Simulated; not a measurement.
# La2Se4V2O, a composed functional: a self-consistent calculation at fixed positions

Program: an electronic-structure code (development build), plane waves with its own PAW datasets. The cell is a crystal's, with a point defect. It was generated, and needn't be a real material.

## Input

Lengths are in Å, energies in eV and positions fractional. Keys for the starting density, mixing and convergence are left out.

```yaml
crystal:
  lattice:
    - [-0.053942, 3.794016, -0.047467]
    - [5.814281, -1.978302, -0.101436]
    - [0.208222, 0.102663, -8.006429]
  atoms:
    - { symbol: La, position: [0.284999, 0.452758, 0.790029] }
    - { symbol: La, position: [0.777263, 0.510909, 0.194844] }
    - { symbol: Se, position: [0.979089, 0.92526, 0.803815] }
    - { symbol: Se, position: [0.050905, 0.10871, 0.205071] }
    - { symbol: Se, position: [0.677318, 0.295682, 0.551698] }
    - { symbol: Se, position: [0.437886, 0.731362, 0.471051] }
    - { symbol: V, position: [0.496444, 0.022462, 0.004515] }
    - { symbol: V, position: [0.086611, 0.023155, 0.513253] }
    - { symbol: O, position: [0.64017, 0.306284, 0.942216] }
kpoints:
  mp_grid: { grid: [5, 3, 3], shift: [0.0, 0.5, 0.5] }
magnetization:
  spin_polarized: false
scf:
  occupations: { method: cold, width: 0.054 }
  lower_state_search: "off"
hamiltonian:
  pseudopotentials: { kind: paw }
  xc: { exchange: rpbe, correlation: pbe }
basis:
  ecutwfc: 420
```

## Result

- Free energy: -40830.6386 eV per cell, -4536.7376 eV per atom (its zero depends on the PAW datasets)
- Energy extrapolated to zero smearing: -40830.6377 eV per cell
- Valence electrons: 118
- k-points at the start of the run: 23
- Spin: not polarised

Electrons near each atom are the smooth valence density's integral over a sphere (radii in Å: La 1.40, Se 1.40, V 1.40, O 0.95). The spheres may overlap, only waves up to 11 Å⁻¹ are summed, and the values aren't ionic charges.

| Atom | Electrons |
|---|---|
| La 1 | 8.41 |
| La 2 | 8.27 |
| Se 3 | 15.24 |
| Se 4 | 15.25 |
| Se 5 | 15.32 |
| Se 6 | 15.16 |
| V 7 | 12.94 |
| V 8 | 12.36 |
| O 9 | 5.87 |

Long-wave Fourier components of the smooth valence density, as its integral over the cell times exp(-iG·r), in electrons:

| h k l | d, Å | Re | Im |
|---|---|---|---|
| 0 0 1 | 7.998 | -9.04 | 4.78 |
| 0 1 0 | 5.780 | 22.7 | -12.3 |
| 0 1 1 | 4.796 | 3.31 | -5.89 |
| 0 1 -1 | 4.581 | 9.42 | -6.51 |
| 0 0 2 | 3.999 | 15.0 | -1.87 |
| 1 -1 0 | 3.635 | 9.63 | -6.22 |
| 1 0 0 | 3.572 | 2.10 | 2.64 |
| 0 1 2 | 3.365 | -10.3 | 0.22 |
| 1 -1 1 | 3.322 | 4.51 | -5.41 |
| 1 0 1 | 3.311 | 1.80 | 0.84 |
| 1 -1 -1 | 3.296 | -6.47 | -6.57 |
| 0 1 -2 | 3.217 | 18.2 | -1.73 |
| 1 0 -1 | 3.215 | 4.32 | 3.32 |
| 0 2 0 | 2.890 | 8.18 | 1.34 |

This state isn't known to be the ground state.
